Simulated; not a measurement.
# NClSr2, a composed functional: a self-consistent calculation at fixed positions

Program: an electronic-structure code (development build), plane waves with its own PAW datasets. The cell is strained, with displaced atoms. It was generated, and needn't be a real material.

## Input

Lengths are in Å, energies in eV and positions fractional. Keys for the starting density, mixing and convergence are left out.

```yaml
crystal:
  lattice:
    - [1.943221, 3.376291, -0.003315]
    - [-1.938661, 3.373658, 0.003086]
    - [-0.012986, -2.25022, 6.934679]
  atoms:
    - { symbol: "N", position: [0.707725, 0.441064, 0.492681] }
    - { symbol: Cl, position: [0.994067, 0.97733, 0.993594] }
    - { symbol: Sr, position: [0.212549, 0.146728, 0.693918] }
    - { symbol: Sr, position: [0.869993, 0.681, 0.322526] }
kpoints:
  mp_grid: { grid: [3, 3, 2], shift: [0, 0, 0] }
magnetization:
  spin_polarized: false
scf:
  occupations: { method: gaussian, width: 0.0217 }
hamiltonian:
  pseudopotentials: { kind: paw }
  xc:
    exchange: pbe
    correlation: pbe
    exx: { coeff: 0.162, omega: 0.186 }
basis:
  ecutwfc: 420
```

## Result

The hybrid ran on the mesh above. Its free energy and density were then corrected to a 5×5×3 mesh, by adding the change that a PBE run showed between the two meshes.

- Free energy: -8559.9321 eV per cell, -2139.9830 eV per atom (its zero depends on the PAW datasets)
- Valence electrons: 32
- k-points at the start of the run: 10
- Spin: not polarised

Electrons near each atom are the smooth valence density's integral over a sphere (radii in Å: N 1.02, Cl 1.28, Sr 1.40). The spheres may overlap, only waves up to 11 Å⁻¹ are summed, and the values aren't ionic charges.

| Atom | Electrons |
|---|---|
| N 1 | 4.88 |
| Cl 2 | 6.27 |
| Sr 3 | 8.34 |
| Sr 4 | 8.31 |

Long-wave Fourier components of the smooth valence density, as its integral over the cell times exp(-iG·r), in electrons:

| h k l | d, Å | Re | Im |
|---|---|---|---|
| 0 0 1 | 6.935 | -5.29 | 0.36 |
| 0 0 2 | 3.467 | 0.76 | 1.53 |
| 1 1 -1 | 3.332 | -0.23 | 3.27 |
| 1 0 0 | 3.322 | 7.80 | 2.74 |
| 0 1 0 | 3.321 | 1.33 | -0.27 |
| 1 1 0 | 3.210 | -1.90 | -4.71 |
| 1 0 -1 | 3.206 | -5.11 | -1.63 |
| 0 1 -1 | 3.197 | -0.52 | -3.82 |
| 1 1 -2 | 2.831 | 12.9 | 0.50 |
| 0 1 1 | 2.828 | 13.1 | 5.61 |
| 1 0 1 | 2.823 | 9.47 | -4.80 |
| 1 0 -2 | 2.621 | 4.60 | 2.54 |
| 1 1 1 | 2.621 | 7.30 | 4.47 |
| 0 1 -2 | 2.612 | 3.80 | 2.23 |

This state isn't known to be the ground state.
